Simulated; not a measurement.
# S4Ag4Tl4, a composed functional: a self-consistent calculation at fixed positions

Program: an electronic-structure code (development build), plane waves with its own PAW datasets. The cell is a known structure type with other elements put in, at an estimated volume. It was generated, and needn't be a real material.

## Input

Lengths are in Å, energies in eV and positions fractional. Keys for the starting density, mixing and convergence are left out.

```yaml
crystal:
  lattice:
    - [7.347887, 0.0, 0.0]
    - [0.0, 4.558273, 0.0]
    - [0.0, 0.0, 8.54154]
  atoms:
    - { symbol: S, position: [0.3179, 0.25, 0.1048] }
    - { symbol: S, position: [0.1821, 0.75, 0.6048] }
    - { symbol: S, position: [0.8179, 0.25, 0.3952] }
    - { symbol: S, position: [0.6821, 0.75, 0.8952] }
    - { symbol: Ag, position: [0.6706, 0.25, 0.0822] }
    - { symbol: Ag, position: [0.8294, 0.75, 0.5822] }
    - { symbol: Ag, position: [0.1706, 0.25, 0.4178] }
    - { symbol: Ag, position: [0.3294, 0.75, 0.9178] }
    - { symbol: Tl, position: [0.5005, 0.25, 0.6772] }
    - { symbol: Tl, position: [0.9995, 0.75, 0.1772] }
    - { symbol: Tl, position: [0.0005, 0.25, 0.8228] }
    - { symbol: Tl, position: [0.4995, 0.75, 0.3228] }
kpoints:
  mp_grid: { grid: [3, 4, 2], shift: [0.5, 0.5, 0.0] }
magnetization:
  spin_polarized: false
scf:
  occupations: { method: fermi_dirac }
  lower_state_search: "off"
hamiltonian:
  pseudopotentials: { kind: paw }
  xc: { exchange: r2scan, correlation: pbesol }
basis:
  ecutwfc: 500
```

## Result

- Free energy: -79978.8120 eV per cell, -6664.9010 eV per atom (its zero depends on the PAW datasets)
- Energy extrapolated to zero smearing: -79978.8113 eV per cell
- Valence electrons: 152
- k-points at the start of the run: 8
- Spin: not polarised

Electrons near each atom are the smooth valence density's integral over a sphere (radii in Å: S 1.32, Ag 1.40, Tl 1.40). The spheres may overlap, only waves up to 11 Å⁻¹ are summed, and the values aren't ionic charges.

| Atom | Electrons |
|---|---|
| S 1 | 5.24 |
| S 2 | 5.24 |
| S 3 | 5.24 |
| S 4 | 5.24 |
| Ag 5 | 17.92 |
| Ag 6 | 17.92 |
| Ag 7 | 17.92 |
| Ag 8 | 17.92 |
| Tl 9 | 11.17 |
| Tl 10 | 11.17 |
| Tl 11 | 11.17 |
| Tl 12 | 11.17 |

Long-wave Fourier components of the smooth valence density, as its integral over the cell times exp(-iG·r), in electrons:

| h k l | d, Å | Re | Im |
|---|---|---|---|
| 1 0 1 | 5.570 | -15.5 | 0.00 |
| 1 0 -1 | 5.570 | -15.5 | 0.00 |
| 0 0 2 | 4.271 | 13.0 | 0.00 |
| 0 1 1 | 4.021 | -7.29 | 0.00 |
| 0 1 -1 | 4.021 | 7.29 | 0.00 |
| 1 0 2 | 3.692 | 30.7 | 0.00 |
| 1 0 -2 | 3.692 | -30.7 | 0.00 |
| 2 0 0 | 3.674 | -7.16 | 0.00 |
| 1 1 1 | 3.528 | 33.0 | 0.00 |
| 1 1 -1 | 3.528 | 33.0 | 0.00 |
| 1 -1 1 | 3.528 | -33.0 | 0.00 |
| 1 -1 -1 | 3.528 | -33.0 | 0.00 |
| 2 0 1 | 3.375 | -16.7 | 0.00 |
| 2 0 -1 | 3.375 | 16.7 | 0.00 |

This state isn't known to be the ground state.
